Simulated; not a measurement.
# HfGa3, PBE with spin-orbit coupling: a self-consistent calculation at fixed positions

Program: an electronic-structure code (development build), plane waves with its own PAW datasets. The cell matches entry 1522705 of the Crystallography Open Database, at 1.001 times its volume per atom.

## Input

Lengths are in Å, energies in eV and positions fractional. Keys for the starting density, mixing and convergence are left out.

```yaml
crystal:
  lattice:
    - [0.0, 3.882196, 0.0]
    - [3.882196, 0.0, 0.0]
    - [1.941098, 1.941098, -4.517392]
  atoms:
    - { symbol: Hf, position: [0.0, 0.0, 0.0] }
    - { symbol: Ga, position: [0.5, 0.5, 0.0] }
    - { symbol: Ga, position: [0.75, 0.25, 0.5] }
    - { symbol: Ga, position: [0.25, 0.75, 0.5] }
kpoints:
  mp_grid: { grid: [5, 5, 4], shift: [0.5, 0.5, 0.0] }
magnetization:
  noncollinear: true
  spin_orbit: true
scf:
  occupations: { method: fermi_dirac }
hamiltonian:
  pseudopotentials: { kind: paw_fr }
  xc: pbe
basis:
  ecutwfc: 420
```

## Result

- Free energy: -27090.8152 eV per cell, -6772.7038 eV per atom (its zero depends on the PAW datasets)
- Energy extrapolated to zero smearing: -27090.7961 eV per cell
- Valence electrons: 65
- k-points at the start of the run: 33
- Spin: spinor wavefunctions, with every site's spin moment under 0.01 μB

Electrons near each atom are the smooth valence density's integral over a sphere (radii in Å: Hf 1.40, Ga 1.40). The spheres may overlap, only waves up to 11 Å⁻¹ are summed, and the values aren't ionic charges.

| Atom | Electrons |
|---|---|
| Hf 1 | 24.07 |
| Ga 2 | 12.23 |
| Ga 3 | 12.13 |
| Ga 4 | 12.13 |

Long-wave Fourier components of the smooth valence density, as its integral over the cell times exp(-iG·r), in electrons:

| h k l | d, Å | Re | Im |
|---|---|---|---|
| 0 0 1 | 4.517 | 10.5 | 0.00 |
| 0 1 0 | 3.567 | 9.35 | 0.00 |
| 1 0 0 | 3.567 | 9.35 | 0.00 |
| 0 1 1 | 3.567 | 9.36 | 0.00 |
| 1 0 1 | 3.567 | 9.36 | 0.00 |
| 1 1 1 | 2.745 | 7.65 | 0.00 |
| 1 -1 0 | 2.745 | 7.64 | 0.00 |
| 0 1 2 | 2.380 | 6.56 | 0.00 |
| 0 1 -1 | 2.380 | 6.56 | 0.00 |
| 1 0 2 | 2.380 | 6.56 | 0.00 |
| 1 0 -1 | 2.380 | 6.56 | 0.00 |
| 1 1 0 | 2.346 | 37.6 | 0.00 |
| 1 -1 1 | 2.346 | 37.6 | 0.00 |
| 1 -1 -1 | 2.346 | 37.6 | 0.00 |

This state isn't known to be the ground state.
